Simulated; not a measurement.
# As2N7C5, r2SCAN: a self-consistent calculation at fixed positions

Program: an electronic-structure code (development build), plane waves with its own PAW datasets. The cell is a crystal's, with a point defect. It was generated, and needn't be a real material.

## Input

Lengths are in Å, energies in eV and positions fractional. Keys for the starting density, mixing and convergence are left out.

```yaml
crystal:
  lattice:
    - [4.58863, 3.356704, -0.063293]
    - [4.893578, -3.762859, 0.08038]
    - [1.77139, 0.105626, -8.98431]
  atoms:
    - { symbol: As, position: [0.298141, 0.293114, 0.736301] }
    - { symbol: As, position: [0.708051, 0.707221, 0.261303] }
    - { symbol: "N", position: [0.440037, 0.016426, 0.639631] }
    - { symbol: C, position: [0.983571, 0.561056, 0.358958] }
    - { symbol: "N", position: [0.382108, 0.984719, 0.050464] }
    - { symbol: "N", position: [0.020556, 0.61878, 0.942105] }
    - { symbol: C, position: [0.992352, 0.240207, 0.740461] }
    - { symbol: C, position: [0.761933, 0.013552, 0.24997] }
    - { symbol: "N", position: [0.791788, 0.215474, 0.757895] }
    - { symbol: "N", position: [0.777092, 0.204055, 0.247155] }
    - { symbol: "N", position: [0.522738, 0.857047, 0.556527] }
    - { symbol: "N", position: [0.136185, 0.482979, 0.440193] }
    - { symbol: C, position: [0.349329, 0.077598, 0.929164] }
    - { symbol: C, position: [0.918231, 0.646558, 0.068064] }
kpoints:
  mp_grid: { grid: [4, 3, 2], shift: [0.0, 0.0, 0.5] }
magnetization:
  spin_polarized: false
scf:
  occupations: { method: fermi_dirac }
  lower_state_search: "off"
hamiltonian:
  pseudopotentials: { kind: paw }
  xc: r2scan
basis:
  ecutwfc: 500
```

## Result

- Free energy: -13668.7498 eV per cell, -976.3393 eV per atom (its zero depends on the PAW datasets)
- Energy extrapolated to zero smearing: -13668.6660 eV per cell
- Valence electrons: 85
- k-points at the start of the run: 12
- Spin: not polarised

Electrons near each atom are the smooth valence density's integral over a sphere (radii in Å: As 1.40, N 1.02, C 1.06). The spheres may overlap, only waves up to 11 Å⁻¹ are summed, and the values aren't ionic charges.

| Atom | Electrons |
|---|---|
| As 1 | 14.30 |
| As 2 | 14.36 |
| N 3 | 5.22 |
| C 4 | 4.57 |
| N 5 | 5.14 |
| N 6 | 5.11 |
| C 7 | 4.70 |
| C 8 | 4.48 |
| N 9 | 5.21 |
| N 10 | 5.13 |
| N 11 | 5.02 |
| N 12 | 5.14 |
| C 13 | 4.44 |
| C 14 | 4.45 |

Long-wave Fourier components of the smooth valence density, as its integral over the cell times exp(-iG·r), in electrons:

| h k l | d, Å | Re | Im |
|---|---|---|---|
| 0 0 1 | 8.982 | -0.56 | 0.87 |
| 0 1 0 | 5.903 | 0.54 | -4.01 |
| 1 0 0 | 5.402 | -1.85 | 3.59 |
| 0 1 1 | 5.150 | 31.1 | 5.33 |
| 1 0 1 | 4.954 | 31.9 | -4.98 |
| 0 1 -1 | 4.742 | -23.8 | -3.09 |
| 1 1 0 | 4.638 | -35.5 | 0.43 |
| 1 1 1 | 4.491 | -1.84 | -0.52 |
| 0 0 2 | 4.491 | -23.0 | -0.86 |
| 1 0 -1 | 4.361 | -22.7 | 3.77 |
| 1 1 -1 | 3.830 | 5.24 | 0.72 |
| 0 1 2 | 3.740 | -0.32 | 3.75 |
| 1 0 2 | 3.726 | 0.53 | -3.73 |
| 1 1 2 | 3.593 | -5.13 | 0.42 |

This state isn't known to be the ground state.
